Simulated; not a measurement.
# MnIrSn, r2SCAN0: a self-consistent calculation at fixed positions

Program: an electronic-structure code (development build), plane waves with its own PAW datasets. The cell is a crystal's, with a point defect. It was generated, and needn't be a real material.

## Input

Lengths are in Å, energies in eV and positions fractional. Keys for the starting density, mixing and convergence are left out.

```yaml
crystal:
  lattice:
    - [0.012875, 3.071146, 3.072414]
    - [3.176295, -0.058149, 3.143438]
    - [3.118917, 3.084791, -0.000771]
  atoms:
    - { symbol: Mn, position: [0.005141, 0.000809, 0.989074], spin: 4.5 }
    - { symbol: Ir, position: [0.22015, 0.250735, 0.252324], spin: 1.0 }
    - { symbol: Sn, position: [0.488592, 0.480837, 0.521578], spin: 0.0 }
kpoints:
  mp_grid: { grid: [3, 3, 3], shift: [0, 0, 0] }
magnetization:
  spin_polarized: true
scf:
  occupations: { method: fermi_dirac }
hamiltonian:
  pseudopotentials: { kind: paw }
  xc: r2scan0
basis:
  ecutwfc: 500
```

## Result

The hybrid ran on the mesh above. Its free energy and density were then corrected to a 5×5×5 mesh, by adding the change that an r2SCAN run showed between the two meshes.

- Free energy: -21887.0374 eV per cell, -7295.6791 eV per atom (its zero depends on the PAW datasets)
- Valence electrons: 46
- k-points at the start of the run: 14
- Spin: collinear
- Total spin moment of the cell: about 4.4 μB

Electrons near each atom are the smooth valence density's integral over a sphere (radii in Å: Mn 1.40, Ir 1.40, Sn 1.40). The spheres may overlap, only waves up to 11 Å⁻¹ are summed, and the values aren't ionic charges. The spin moments are the program's own, from other spheres that don't overlap.

| Atom | Electrons | Spin moment, μB |
|---|---|---|
| Mn 1 | 14.04 | 4.34 |
| Ir 2 | 16.22 | 0.07 |
| Sn 3 | 12.36 | -0.04 |

Long-wave Fourier components of the smooth valence density, as the integral over the cell of the density times exp(-iG·r), in electrons:

| h k l | d, Å | Re | Im |
|---|---|---|---|
| 0 1 0 | 3.673 | 1.98 | -13.1 |
| 0 0 1 | 3.585 | 1.90 | -9.63 |
| 1 1 1 | 3.583 | 0.04 | 11.3 |
| 1 0 0 | 3.563 | 4.23 | -12.4 |
| 0 1 1 | 3.140 | 8.50 | 0.75 |
| 1 1 0 | 3.107 | 8.50 | -0.70 |
| 1 0 1 | 3.106 | 8.62 | -1.95 |
| 1 2 1 | 2.234 | 21.0 | 2.39 |
| 1 -1 0 | 2.224 | 21.0 | 0.78 |
| 0 1 -1 | 2.222 | 20.9 | 0.96 |
| 1 1 2 | 2.193 | 20.6 | 1.37 |
| 1 0 -1 | 2.185 | 20.3 | 1.70 |
| 2 1 1 | 2.172 | 20.1 | 3.01 |
| 0 2 1 | 1.913 | 2.45 | 5.04 |

This state isn't known to be the ground state. The atoms' spin moments are those before the correction to the finer mesh.
